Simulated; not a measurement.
# Sb2Na2Ti2O, a composed functional: a self-consistent calculation at fixed positions

Program: an electronic-structure code (development build), plane waves with its own PAW datasets. The cell matches entry 1521710 of the Crystallography Open Database, at 1.045 times its volume per atom.

## Input

Lengths are in Å, energies in eV and positions fractional. Keys for the starting density, mixing and convergence are left out.

```yaml
crystal:
  lattice:
    - [0.0, 4.213892, 0.0]
    - [4.213892, 0.0, 0.0]
    - [2.106946, 2.106946, -8.401159]
  atoms:
    - { symbol: Sb, position: [0.12149, 0.12149, 0.75702] }
    - { symbol: Sb, position: [0.87851, 0.87851, 0.24298] }
    - { symbol: Na, position: [0.3188, 0.3188, 0.3624] }
    - { symbol: Na, position: [0.6812, 0.6812, 0.6376] }
    - { symbol: Ti, position: [0.5, 0.0, 0.0] }
    - { symbol: Ti, position: [0.0, 0.5, 0.0] }
    - { symbol: O, position: [0.5, 0.5, 0.0] }
kpoints:
  mp_grid: { grid: [5, 5, 2], shift: [0.0, 0.0, 0.5] }
magnetization:
  spin_polarized: false
scf:
  occupations: { method: fermi_dirac }
  lower_state_search: "off"
hamiltonian:
  pseudopotentials: { kind: paw }
  xc: { exchange: { slater: 0.77, rpbe: 0.23 }, correlation: lyp }
basis:
  ecutwfc: 420
```

## Result

- Free energy: -21024.2598 eV per cell, -3003.4657 eV per atom (its zero depends on the PAW datasets)
- Energy extrapolated to zero smearing: -21024.1863 eV per cell
- Valence electrons: 78
- k-points at the start of the run: 15
- Spin: not polarised

Electrons near each atom are the smooth valence density's integral over a sphere (radii in Å: Sb 1.40, Na 1.40, Ti 1.40, O 0.95). The spheres may overlap, only waves up to 11 Å⁻¹ are summed, and the values aren't ionic charges.

| Atom | Electrons |
|---|---|
| Sb 1 | 13.24 |
| Sb 2 | 13.24 |
| Na 3 | 8.28 |
| Na 4 | 8.28 |
| Ti 5 | 10.94 |
| Ti 6 | 10.94 |
| O 7 | 5.64 |

Long-wave Fourier components of the smooth valence density, as its integral over the cell times exp(-iG·r), in electrons:

| h k l | d, Å | Re | Im |
|---|---|---|---|
| 0 0 1 | 8.401 | 18.2 | 0.00 |
| 0 0 2 | 4.201 | -1.62 | 0.00 |
| 0 1 0 | 4.087 | 4.73 | 0.00 |
| 0 1 1 | 4.087 | 4.73 | 0.00 |
| 1 0 0 | 4.087 | 4.73 | 0.00 |
| 1 0 1 | 4.087 | 4.73 | 0.00 |
| 0 1 2 | 3.367 | -4.16 | 0.00 |
| 0 1 -1 | 3.367 | -4.16 | 0.00 |
| 1 0 2 | 3.367 | -4.16 | 0.00 |
| 1 0 -1 | 3.367 | -4.16 | 0.00 |
| 1 1 1 | 2.980 | 21.0 | 0.00 |
| 1 -1 0 | 2.980 | 21.0 | 0.00 |
| 1 1 0 | 2.808 | -17.1 | 0.00 |
| 1 1 2 | 2.808 | -17.1 | 0.00 |

This state isn't known to be the ground state.
